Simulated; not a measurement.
# Ni3B6Yb2, PBE: a self-consistent calculation at fixed positions

Program: an electronic-structure code (development build), plane waves with its own PAW datasets. The cell is disordered. It was generated, and needn't be a real material.

## Input

Lengths are in Å, energies in eV and positions fractional. Keys for the starting density, mixing and convergence are left out.

```yaml
crystal:
  lattice:
    - [5.145291, -0.897198, 0.043395]
    - [0.906892, 4.928482, 0.036998]
    - [-0.514655, 0.23393, 4.714659]
  atoms:
    - { symbol: Ni, position: [0.807348, 0.372541, 0.756872] }
    - { symbol: Ni, position: [0.902371, 0.974471, 0.46297] }
    - { symbol: B, position: [0.307795, 0.696369, 0.744397] }
    - { symbol: B, position: [0.973127, 0.736963, 0.800393] }
    - { symbol: B, position: [0.263492, 0.992263, 0.341185] }
    - { symbol: B, position: [0.183117, 0.990832, 0.955906] }
    - { symbol: B, position: [0.155071, 0.229606, 0.659361] }
    - { symbol: B, position: [0.843121, 0.014345, 0.981697] }
    - { symbol: Yb, position: [0.579417, 0.310518, 0.228086] }
    - { symbol: Yb, position: [0.088389, 0.554025, 0.264599] }
    - { symbol: Ni, position: [0.528795, 0.815483, 0.095918] }
kpoints:
  mp_grid: { grid: [4, 4, 4], shift: [0.5, 0.0, 0.0] }
magnetization:
  spin_polarized: false
scf:
  occupations: { method: fermi_dirac }
  lower_state_search: "off"
hamiltonian:
  pseudopotentials: { kind: paw }
  xc: pbe
basis:
  ecutwfc: 420
```

## Result

- Free energy: -46040.2972 eV per cell, -4185.4816 eV per atom (its zero depends on the PAW datasets)
- Energy extrapolated to zero smearing: -46040.1562 eV per cell
- Valence electrons: 120
- k-points at the start of the run: 32
- Spin: not polarised

Electrons near each atom are the smooth valence density's integral over a sphere (radii in Å: Ni 1.38, B 1.15, Yb 1.40). The spheres may overlap, only waves up to 11 Å⁻¹ are summed, and the values aren't ionic charges.

| Atom | Electrons |
|---|---|
| Ni 1 | 18.04 |
| Ni 2 | 18.33 |
| B 3 | 2.69 |
| B 4 | 3.28 |
| B 5 | 2.93 |
| B 6 | 3.34 |
| B 7 | 2.85 |
| B 8 | 3.08 |
| Yb 9 | 22.54 |
| Yb 10 | 22.52 |
| Ni 11 | 18.26 |

Long-wave Fourier components of the smooth valence density, as its integral over the cell times exp(-iG·r), in electrons:

| h k l | d, Å | Re | Im |
|---|---|---|---|
| 1 0 0 | 5.193 | 7.22 | 20.3 |
| 0 1 0 | 5.008 | -9.59 | -4.20 |
| 0 0 1 | 4.718 | 1.73 | -31.6 |
| 1 0 -1 | 3.695 | -15.5 | -15.0 |
| 1 1 0 | 3.629 | 12.9 | 9.09 |
| 1 -1 0 | 3.581 | -21.9 | -0.85 |
| 0 1 1 | 3.500 | -0.38 | 12.0 |
| 0 1 -1 | 3.372 | -12.9 | 1.40 |
| 1 0 1 | 3.319 | -34.2 | 11.1 |
| 1 -1 -1 | 3.002 | -13.8 | -2.70 |
| 1 1 -1 | 2.946 | -40.4 | -23.1 |
| 1 1 1 | 2.812 | 18.1 | -11.2 |
| 1 -1 1 | 2.723 | -11.8 | 6.44 |
| 2 0 0 | 2.596 | 19.1 | -9.80 |

This state isn't known to be the ground state.
